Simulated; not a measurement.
# K4Se8Nb4, PBE: a self-consistent calculation at fixed positions

Program: an electronic-structure code (development build), plane waves with its own PAW datasets. The cell is a slab in vacuum. It was generated, and needn't be a real material.

## Input

Lengths are in Å, energies in eV and positions fractional. Keys for the starting density, mixing and convergence are left out.

```yaml
crystal:
  lattice:
    - [3.440864, 0.0, 0.0]
    - [-1.020211, -17.66848, 0.0]
    - [0.0, 0.0, 20.44397419]
  atoms:
    - { symbol: K, position: [0.920495, 0.9946, 0.37422361] }
    - { symbol: K, position: [0.459516, 0.022486, 0.50913514] }
    - { symbol: K, position: [0.765096, 0.526557, 0.44962832] }
    - { symbol: K, position: [0.201282, 0.542806, 0.58673587] }
    - { symbol: Se, position: [0.069837, 0.164015, 0.44959065] }
    - { symbol: Se, position: [0.474808, 0.191704, 0.59910384] }
    - { symbol: Se, position: [0.277842, 0.675382, 0.47794468] }
    - { symbol: Se, position: [0.760467, 0.700128, 0.61878934] }
    - { symbol: Se, position: [0.086407, 0.358107, 0.41655946] }
    - { symbol: Se, position: [0.639306, 0.383967, 0.56082787] }
    - { symbol: Se, position: [0.252061, 0.85911, 0.43150016] }
    - { symbol: Se, position: [0.846047, 0.902158, 0.59012623] }
    - { symbol: Nb, position: [0.535149, 0.258202, 0.48279649] }
    - { symbol: Nb, position: [0.063851, 0.298346, 0.62577639] }
    - { symbol: Nb, position: [0.863363, 0.77005, 0.39601096] }
    - { symbol: Nb, position: [0.342721, 0.788151, 0.54865938] }
kpoints:
  mp_grid: { grid: [5, 1, 1], shift: [0.5, 0.0, 0.0] }
magnetization:
  spin_polarized: false
scf:
  occupations: { method: fermi_dirac }
hamiltonian:
  pseudopotentials: { kind: paw }
  xc: pbe
basis:
  ecutwfc: 420
```

## Result

- Free energy: -68117.7343 eV per cell, -4257.3584 eV per atom (its zero depends on the PAW datasets)
- Energy extrapolated to zero smearing: -68117.5674 eV per cell
- Valence electrons: 216
- k-points at the start of the run: 3
- Spin: not polarised

Electrons near each atom are the smooth valence density's integral over a sphere (radii in Å: K 1.40, Se 1.40, Nb 1.40). The spheres may overlap, only waves up to 11 Å⁻¹ are summed, and the values aren't ionic charges.

| Atom | Electrons |
|---|---|
| K 1 | 7.86 |
| K 2 | 7.89 |
| K 3 | 7.86 |
| K 4 | 7.86 |
| Se 5 | 15.24 |
| Se 6 | 15.12 |
| Se 7 | 15.11 |
| Se 8 | 14.96 |
| Se 9 | 14.90 |
| Se 10 | 15.10 |
| Se 11 | 15.52 |
| Se 12 | 14.95 |
| Nb 13 | 11.28 |
| Nb 14 | 11.23 |
| Nb 15 | 11.46 |
| Nb 16 | 11.17 |

Long-wave Fourier components of the smooth valence density, as its integral over the cell times exp(-iG·r), in electrons:

| h k l | d, Å | Re | Im |
|---|---|---|---|
| 0 0 1 | 20.444 | -187 | 12.7 |
| 0 1 0 | 17.669 | 3.50 | 2.35 |
| 0 1 1 | 13.368 | 2.22 | -9.39 |
| 0 1 -1 | 13.368 | -6.91 | 6.51 |
| 0 0 2 | 10.222 | 113 | -16.1 |
| 0 1 2 | 8.848 | -5.78 | 9.66 |
| 0 1 -2 | 8.848 | 5.06 | -11.2 |
| 0 2 0 | 8.834 | -52.6 | 22.6 |
| 0 2 1 | 8.110 | 48.2 | -29.2 |
| 0 2 -1 | 8.110 | 40.4 | -7.49 |
| 0 0 3 | 6.815 | -28.2 | 6.95 |
| 0 2 2 | 6.684 | -28.1 | 19.6 |
| 0 2 -2 | 6.684 | -19.7 | -5.11 |
| 0 1 3 | 6.358 | 4.96 | -3.35 |

This state isn't known to be the ground state.
